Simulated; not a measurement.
# Zn2Se2, HSE06: a self-consistent calculation at fixed positions

Program: an electronic-structure code (development build), plane waves with its own PAW datasets. The cell is strained, with displaced atoms. It was generated, and needn't be a real material.

## Input

Lengths are in Å, energies in eV and positions fractional. Keys for the starting density, mixing and convergence are left out.

```yaml
crystal:
  lattice:
    - [-2.767761, 5.533103, 2.746036]
    - [2.838507, 0.007905, 2.800972]
    - [2.790395, 2.74986, 0.056017]
  atoms:
    - { symbol: Zn, position: [0.042058, 0.052204, 0.963988] }
    - { symbol: Zn, position: [0.492101, 0.441934, 0.046559] }
    - { symbol: Se, position: [0.112974, 0.377656, 0.290335] }
    - { symbol: Se, position: [0.641236, 0.876737, 0.228142] }
kpoints:
  mp_grid: { grid: [2, 3, 4], shift: [0, 0, 0] }
magnetization:
  spin_polarized: false
scf:
  occupations: { method: fermi_dirac, width: 0.0192 }
hamiltonian:
  pseudopotentials: { kind: paw }
  xc: hse06
basis:
  ecutwfc: 420
```

## Result

The hybrid ran on the mesh above. Its free energy and density were then corrected to a 3×5×6 mesh, by adding the change that a PBE run showed between the two meshes.

- Free energy: -17581.6598 eV per cell, -4395.4150 eV per atom (its zero depends on the PAW datasets)
- Valence electrons: 56
- k-points at the start of the run: 14
- Spin: not polarised

Electrons near each atom are the smooth valence density's integral over a sphere (radii in Å: Zn 1.40, Se 1.40). The spheres may overlap, only waves up to 11 Å⁻¹ are summed, and the values aren't ionic charges.

| Atom | Electrons |
|---|---|
| Zn 1 | 11.62 |
| Zn 2 | 11.37 |
| Se 3 | 15.39 |
| Se 4 | 15.21 |

Long-wave Fourier components of the smooth valence density, as its integral over the cell times exp(-iG·r), in electrons:

| h k l | d, Å | Re | Im |
|---|---|---|---|
| 1 0 0 | 6.366 | 1.41 | -1.50 |
| 0 1 1 | 3.390 | 3.46 | 1.48 |
| 0 1 0 | 3.349 | 0.08 | -5.98 |
| 1 0 1 | 3.306 | -1.40 | 3.66 |
| 1 1 1 | 3.237 | 18.8 | 20.7 |
| 1 -1 0 | 3.224 | 17.0 | 20.7 |
| 2 0 0 | 3.183 | 15.5 | -25.8 |
| 0 0 1 | 3.151 | 15.4 | -22.6 |
| 1 -1 -1 | 2.796 | -3.82 | -2.69 |
| 1 1 0 | 2.758 | -6.47 | -0.70 |
| 2 0 1 | 2.756 | -4.92 | -2.18 |
| 2 -1 0 | 2.560 | -2.24 | 3.00 |
| 2 1 1 | 2.555 | -1.05 | -6.17 |
| 1 0 -1 | 2.506 | -4.36 | -2.51 |

This state isn't known to be the ground state.
